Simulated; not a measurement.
# DyRu3B2, r2SCAN: a self-consistent calculation at fixed positions

Program: an electronic-structure code (development build), plane waves with its own PAW datasets. The cell is strained, with displaced atoms. It was generated, and needn't be a real material.

## Input

Lengths are in Å, energies in eV and positions fractional. Keys for the starting density, mixing and convergence are left out.

```yaml
crystal:
  lattice:
    - [5.432989, -0.085569, 0.030637]
    - [-2.7906, 4.682525, -0.064306]
    - [0.016818, -0.031052, 3.111312]
  atoms:
    - { symbol: Dy, position: [0.016494, 0.025418, 0.005852] }
    - { symbol: Ru, position: [0.455637, 0.945068, 0.477288] }
    - { symbol: Ru, position: [0.495273, 0.50201, 0.472243] }
    - { symbol: Ru, position: [0.022922, 0.524745, 0.440138] }
    - { symbol: B, position: [0.366835, 0.752966, 0.949162] }
    - { symbol: B, position: [0.675845, 0.333631, 0.072359] }
kpoints:
  mp_grid: { grid: [4, 4, 6], shift: [0.5, 0.0, 0.0] }
magnetization:
  spin_polarized: true
scf:
  occupations: { method: fermi_dirac, width: 0.1437 }
hamiltonian:
  pseudopotentials: { kind: paw }
  xc: r2scan
basis:
  ecutwfc: 500
```

## Result

- Free energy: -28602.7348 eV per cell, -4767.1225 eV per atom (its zero depends on the PAW datasets)
- Energy extrapolated to zero smearing: -28602.5965 eV per cell
- Valence electrons: 74
- k-points at the start of the run: 48
- Spin: collinear
- Total spin moment of the cell: about 4.9 μB

Electrons near each atom are the smooth valence density's integral over a sphere (radii in Å: Dy 1.40, Ru 1.40, B 1.15). The spheres may overlap, only waves up to 11 Å⁻¹ are summed, and the values aren't ionic charges. The spin moments are the program's own, from other spheres that don't overlap.

| Atom | Electrons | Spin moment, μB |
|---|---|---|
| Dy 1 | 17.88 | 4.92 |
| Ru 2 | 16.37 | -0.02 |
| Ru 3 | 15.47 | -0.03 |
| Ru 4 | 15.77 | -0.04 |
| B 5 | 4.09 | 0.00 |
| B 6 | 3.09 | 0.00 |

Long-wave Fourier components of the smooth valence density, as the integral over the cell of the density times exp(-iG·r), in electrons:

| h k l | d, Å | Re | Im |
|---|---|---|---|
| 1 -1 0 | 4.752 | 0.32 | 1.79 |
| 0 1 0 | 4.637 | 1.27 | 4.26 |
| 1 0 0 | 4.623 | 0.99 | -7.09 |
| 0 0 1 | 3.111 | -13.5 | -7.55 |
| 1 -2 0 | 2.724 | 4.95 | 8.03 |
| 2 -1 0 | 2.715 | 4.95 | 1.85 |
| 1 1 0 | 2.651 | 6.18 | -6.29 |
| 1 -1 1 | 2.626 | 17.3 | 2.13 |
| 0 1 -1 | 2.608 | 18.7 | -8.97 |
| 1 0 -1 | 2.582 | 18.5 | 3.44 |
| 1 -1 -1 | 2.580 | 18.1 | -2.67 |
| 1 0 1 | 2.579 | 18.2 | 1.67 |
| 0 1 1 | 2.559 | 18.4 | -2.39 |
| 2 -2 0 | 2.376 | 32.3 | 0.74 |

This state isn't known to be the ground state. An open f shell has many self-consistent states, and a run often ends in a higher one.
